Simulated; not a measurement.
# Pd4Gd2, r2SCAN: a self-consistent calculation at fixed positions

Program: an electronic-structure code (development build), plane waves with its own PAW datasets. The cell is strained, with displaced atoms. It was generated, and needn't be a real material.

## Input

Lengths are in Å, energies in eV and positions fractional. Keys for the starting density, mixing and convergence are left out.

```yaml
crystal:
  lattice:
    - [-2.216597, 2.257805, 4.930781]
    - [4.271733, -0.009172, -0.063045]
    - [2.198254, 6.407558, -4.786918]
  atoms:
    - { symbol: Pd, position: [0.141966, 0.255433, 0.62647] }
    - { symbol: Pd, position: [0.634805, 0.252425, 0.116566] }
    - { symbol: Pd, position: [0.398276, 0.755309, 0.897351] }
    - { symbol: Pd, position: [0.880667, 0.744313, 0.364706] }
    - { symbol: Gd, position: [0.006371, 0.021276, 0.983383] }
    - { symbol: Gd, position: [0.490333, 0.998918, 0.523376] }
kpoints:
  mp_grid: { grid: [4, 5, 3], shift: [0.5, 0.0, 0.0] }
magnetization:
  spin_polarized: true
scf:
  occupations: { method: fermi_dirac }
hamiltonian:
  pseudopotentials: { kind: paw }
  xc: r2scan
basis:
  ecutwfc: 500
```

## Result

- Free energy: -46635.7328 eV per cell, -7772.6221 eV per atom (its zero depends on the PAW datasets)
- Energy extrapolated to zero smearing: -46635.6663 eV per cell
- Valence electrons: 108
- k-points at the start of the run: 30
- Spin: collinear
- Total spin moment of the cell: about 14.7 μB

Electrons near each atom are the smooth valence density's integral over a sphere (radii in Å: Pd 1.40, Gd 1.40). The spheres may overlap, only waves up to 11 Å⁻¹ are summed, and the values aren't ionic charges. The spin moments are the program's own, from other spheres that don't overlap.

| Atom | Electrons | Spin moment, μB |
|---|---|---|
| Pd 1 | 17.09 | -0.04 |
| Pd 2 | 17.08 | -0.04 |
| Pd 3 | 17.11 | -0.05 |
| Pd 4 | 17.04 | -0.04 |
| Gd 5 | 15.46 | 7.12 |
| Gd 6 | 15.45 | 7.13 |

Long-wave Fourier components of the smooth valence density, as its integral over the cell times exp(-iG·r), in electrons:

| h k l | d, Å | Re | Im |
|---|---|---|---|
| 0 0 1 | 7.812 | 3.16 | 2.28 |
| 1 0 0 | 5.276 | -1.61 | -0.60 |
| 1 0 -1 | 4.859 | -33.3 | 5.75 |
| 1 0 1 | 4.007 | 23.3 | 0.20 |
| 1 -1 -1 | 3.954 | 24.0 | 2.32 |
| 0 0 2 | 3.906 | 27.3 | -1.60 |
| 0 1 0 | 3.867 | 23.8 | -1.56 |
| 1 -1 0 | 3.793 | 0.65 | 0.56 |
| 0 1 1 | 3.744 | 3.62 | 3.07 |
| 1 0 -2 | 3.502 | -3.04 | -8.74 |
| 1 -1 -2 | 3.311 | -3.56 | -2.61 |
| 0 1 -1 | 3.241 | -1.81 | -3.54 |
| 1 -1 1 | 3.046 | -25.9 | 5.02 |
| 0 1 2 | 3.035 | -25.7 | -0.94 |

This state isn't known to be the ground state.
